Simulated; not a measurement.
# Hg4Br4S4Cu4, r2SCAN: a self-consistent calculation at fixed positions

Program: an electronic-structure code (development build), plane waves with its own PAW datasets. The cell is disordered. It was generated, and needn't be a real material.

## Input

Lengths are in Å, energies in eV and positions fractional. Keys for the starting density, mixing and convergence are left out.

```yaml
crystal:
  lattice:
    - [7.007715, -0.679218, -0.638033]
    - [-0.465452, 7.636086, -1.297769]
    - [-1.001138, -0.925743, 8.105754]
  atoms:
    - { symbol: Hg, position: [0.36114, 0.929971, 0.96587] }
    - { symbol: Hg, position: [0.923276, 0.71142, 0.827545] }
    - { symbol: Br, position: [0.179165, 0.749656, 0.576402] }
    - { symbol: Br, position: [0.851929, 0.102768, 0.147286] }
    - { symbol: Hg, position: [0.516452, 0.345234, 0.172425] }
    - { symbol: Hg, position: [0.380621, 0.18881, 0.687133] }
    - { symbol: S, position: [0.985652, 0.076687, 0.711849] }
    - { symbol: S, position: [0.361525, 0.683485, 0.293424] }
    - { symbol: S, position: [0.220992, 0.024612, 0.285631] }
    - { symbol: S, position: [0.062682, 0.369602, 0.533724] }
    - { symbol: Br, position: [0.608018, 0.896591, 0.69987] }
    - { symbol: Br, position: [0.532096, 0.497637, 0.557112] }
    - { symbol: Cu, position: [0.237673, 0.494173, 0.920302] }
    - { symbol: Cu, position: [0.80513, 0.355878, 0.927509] }
    - { symbol: Cu, position: [0.667775, 0.710938, 0.100365] }
    - { symbol: Cu, position: [0.670426, 0.136154, 0.453162] }
kpoints:
  mp_grid: { grid: [3, 3, 3], shift: [0.0, 0.5, 0.0] }
magnetization:
  spin_polarized: false
scf:
  occupations: { method: methfessel_paxton, width: 0.0347 }
  lower_state_search: "off"
hamiltonian:
  pseudopotentials: { kind: paw }
  xc: r2scan
basis:
  ecutwfc: 500
```

## Result

- Free energy: -96620.3427 eV per cell, -6038.7714 eV per atom (its zero depends on the PAW datasets)
- Energy extrapolated to zero smearing: -96620.3429 eV per cell
- Valence electrons: 208
- k-points at the start of the run: 14
- Spin: not polarised

Electrons near each atom are the smooth valence density's integral over a sphere (radii in Å: Hg 1.40, Br 1.40, S 1.32, Cu 1.40). The spheres may overlap, only waves up to 11 Å⁻¹ are summed, and the values aren't ionic charges.

| Atom | Electrons |
|---|---|
| Hg 1 | 18.43 |
| Hg 2 | 18.44 |
| Br 3 | 5.95 |
| Br 4 | 5.95 |
| Hg 5 | 18.43 |
| Hg 6 | 18.43 |
| S 7 | 4.96 |
| S 8 | 4.90 |
| S 9 | 4.89 |
| S 10 | 4.90 |
| Br 11 | 6.02 |
| Br 12 | 6.00 |
| Cu 13 | 17.92 |
| Cu 14 | 17.89 |
| Cu 15 | 17.91 |
| Cu 16 | 17.85 |

Long-wave Fourier components of the smooth valence density, as its integral over the cell times exp(-iG·r), in electrons:

| h k l | d, Å | Re | Im |
|---|---|---|---|
| 0 0 1 | 7.671 | 39.1 | 23.5 |
| 0 1 0 | 7.318 | -5.36 | -13.8 |
| 1 0 0 | 6.783 | -33.4 | 8.13 |
| 0 1 -1 | 6.350 | -21.0 | 23.6 |
| 1 0 -1 | 5.851 | -14.6 | -23.8 |
| 1 -1 0 | 5.573 | -13.7 | -20.9 |
| 1 1 -1 | 4.702 | -0.06 | 4.60 |
| 0 1 1 | 4.636 | -27.6 | 21.5 |
| 1 -1 1 | 4.572 | 15.1 | -16.0 |
| 1 0 1 | 4.553 | 18.1 | 25.3 |
| 1 1 0 | 4.535 | -5.22 | 16.0 |
| 1 -1 -1 | 4.448 | -8.65 | 6.28 |
| 0 1 -2 | 3.925 | -2.22 | 6.82 |
| 0 0 2 | 3.836 | 17.8 | 3.36 |

This state isn't known to be the ground state.
